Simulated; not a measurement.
# Cu2Sm3Zn2P4, LDA: a self-consistent calculation at fixed positions

Program: an electronic-structure code (development build), plane waves with its own PAW datasets. The cell is a known structure type with other elements put in, then strained and with its atoms displaced. It was generated, and needn't be a real material.

## Input

Lengths are in Å, energies in eV and positions fractional. Keys for the starting density, mixing and convergence are left out.

```yaml
crystal:
  lattice:
    - [4.097533, -0.076943, -0.01611]
    - [-2.115402, 3.593549, 0.010055]
    - [-0.059046, 0.008462, 14.980944]
  atoms:
    - { symbol: Cu, position: [0.339484, 0.649624, 0.144903] }
    - { symbol: Cu, position: [0.633695, 0.324143, 0.863024] }
    - { symbol: Sm, position: [0.009576, 0.023655, 0.005129] }
    - { symbol: Zn, position: [0.367631, 0.71998, 0.556629] }
    - { symbol: Zn, position: [0.649488, 0.350473, 0.444604] }
    - { symbol: Sm, position: [0.029454, 0.015053, 0.275043] }
    - { symbol: Sm, position: [0.025889, 0.029152, 0.729677] }
    - { symbol: P, position: [0.344119, 0.685067, 0.864207] }
    - { symbol: P, position: [0.666803, 0.288854, 0.140595] }
    - { symbol: P, position: [0.341906, 0.671867, 0.39621] }
    - { symbol: P, position: [0.673418, 0.347822, 0.60182] }
kpoints:
  mp_grid: { grid: [5, 5, 2], shift: [0.5, 0.5, 0.5] }
magnetization:
  spin_polarized: false
scf:
  occupations: { method: fermi_dirac, width: 0.0575 }
  lower_state_search: "off"
hamiltonian:
  pseudopotentials: { kind: paw }
  xc: lda
basis:
  ecutwfc: 420
```

## Result

- Free energy: -46648.3324 eV per cell, -4240.7575 eV per atom (its zero depends on the PAW datasets)
- Energy extrapolated to zero smearing: -46647.6976 eV per cell
- Valence electrons: 130
- k-points at the start of the run: 25
- Spin: not polarised

Electrons near each atom are the smooth valence density's integral over a sphere (radii in Å: Cu 1.40, Sm 1.40, Zn 1.40, P 1.39). The spheres may overlap, only waves up to 11 Å⁻¹ are summed, and the values aren't ionic charges.

| Atom | Electrons |
|---|---|
| Cu 1 | 18.79 |
| Cu 2 | 18.77 |
| Sm 3 | 13.67 |
| Zn 4 | 11.44 |
| Zn 5 | 11.45 |
| Sm 6 | 13.74 |
| Sm 7 | 13.69 |
| P 8 | 4.60 |
| P 9 | 4.63 |
| P 10 | 4.63 |
| P 11 | 4.63 |

Long-wave Fourier components of the smooth valence density, as its integral over the cell times exp(-iG·r), in electrons:

| h k l | d, Å | Re | Im |
|---|---|---|---|
| 0 0 1 | 14.981 | 11.3 | -1.08 |
| 0 0 2 | 7.490 | -2.26 | 0.20 |
| 0 0 3 | 4.994 | -21.3 | 1.06 |
| 0 0 4 | 3.745 | -7.53 | 0.63 |
| 1 -1 0 | 3.607 | 4.97 | -0.88 |
| 0 1 0 | 3.553 | 2.33 | -4.03 |
| 1 -1 -1 | 3.513 | -8.17 | 2.63 |
| 1 -1 1 | 3.501 | 23.0 | 1.50 |
| 1 0 0 | 3.492 | -5.69 | -4.80 |
| 0 1 1 | 3.458 | 19.0 | -1.68 |
| 0 1 -1 | 3.457 | -10.1 | -6.40 |
| 1 0 -1 | 3.406 | 20.0 | 0.49 |
| 1 0 1 | 3.396 | -7.62 | -3.11 |
| 1 -1 -2 | 3.259 | -43.5 | -2.94 |

This state isn't known to be the ground state.
